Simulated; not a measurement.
# Se2Pt3Cs, r2SCAN: a self-consistent calculation at fixed positions

Program: an electronic-structure code (development build), plane waves with its own PAW datasets. The cell is a known structure type with other elements put in, at an estimated volume, with no exact symmetry. It was generated, and needn't be a real material.

## Input

Lengths are in Å, energies in eV and positions fractional. Keys for the starting density, mixing and convergence are left out.

```yaml
crystal:
  lattice:
    - [6.21052763, 0.00026182, 0.00145368]
    - [-3.10503737, 5.37890288, -0.00110188]
    - [0.00119287, -0.00035483, 5.09443668]
  atoms:
    - { symbol: Se, position: [0.658625, 0.330651, 0.327451] }
    - { symbol: Se, position: [0.352627, 0.679165, 0.714206] }
    - { symbol: Pt, position: [0.494653, 0.987134, 0.994585] }
    - { symbol: Pt, position: [0.97836, 0.489737, 0.988642] }
    - { symbol: Pt, position: [0.478046, 0.484611, 0.997625] }
    - { symbol: Cs, position: [0.965686, 0.98213, 0.513675] }
kpoints:
  mp_grid: { grid: [4, 4, 4], shift: [0.0, 0.0, 0.0] }
magnetization:
  spin_polarized: false
scf:
  occupations: { method: tetrahedron }
  lower_state_search: "off"
hamiltonian:
  pseudopotentials: { kind: paw }
  xc: r2scan
basis:
  ecutwfc: 500
```

## Result

- Free energy: -54253.3742 eV per cell, -9042.2290 eV per atom (its zero depends on the PAW datasets)
- Valence electrons: 95
- k-points at the start of the run: 36
- Spin: not polarised

Electrons near each atom are the smooth valence density's integral over a sphere (radii in Å: Se 1.40, Pt 1.40, Cs 1.40). The spheres may overlap, only waves up to 11 Å⁻¹ are summed, and the values aren't ionic charges.

| Atom | Electrons |
|---|---|
| Se 1 | 15.15 |
| Se 2 | 15.64 |
| Pt 3 | 17.04 |
| Pt 4 | 16.86 |
| Pt 5 | 16.97 |
| Cs 6 | 6.69 |

Long-wave Fourier components of the smooth valence density, as its integral over the cell times exp(-iG·r), in electrons:

| h k l | d, Å | Re | Im |
|---|---|---|---|
| 0 1 0 | 5.379 | -21.9 | -0.15 |
| 1 0 0 | 5.379 | -25.2 | 1.35 |
| 1 -1 0 | 5.378 | -22.1 | 0.94 |
| 0 0 1 | 5.094 | 29.5 | 3.53 |
| 1 -1 1 | 3.700 | -32.8 | 1.23 |
| 1 0 1 | 3.699 | 6.18 | -4.66 |
| 0 1 -1 | 3.699 | 7.16 | 1.23 |
| 0 1 1 | 3.699 | -32.9 | 0.90 |
| 1 0 -1 | 3.698 | -30.4 | -3.31 |
| 1 -1 -1 | 3.698 | 7.06 | 3.64 |
| 1 1 0 | 3.106 | 13.6 | -1.39 |
| 1 -2 0 | 3.105 | 14.1 | 2.70 |
| 2 -1 0 | 3.105 | 14.1 | -4.37 |
| 0 2 0 | 2.689 | 19.4 | 5.91 |

This state isn't known to be the ground state.
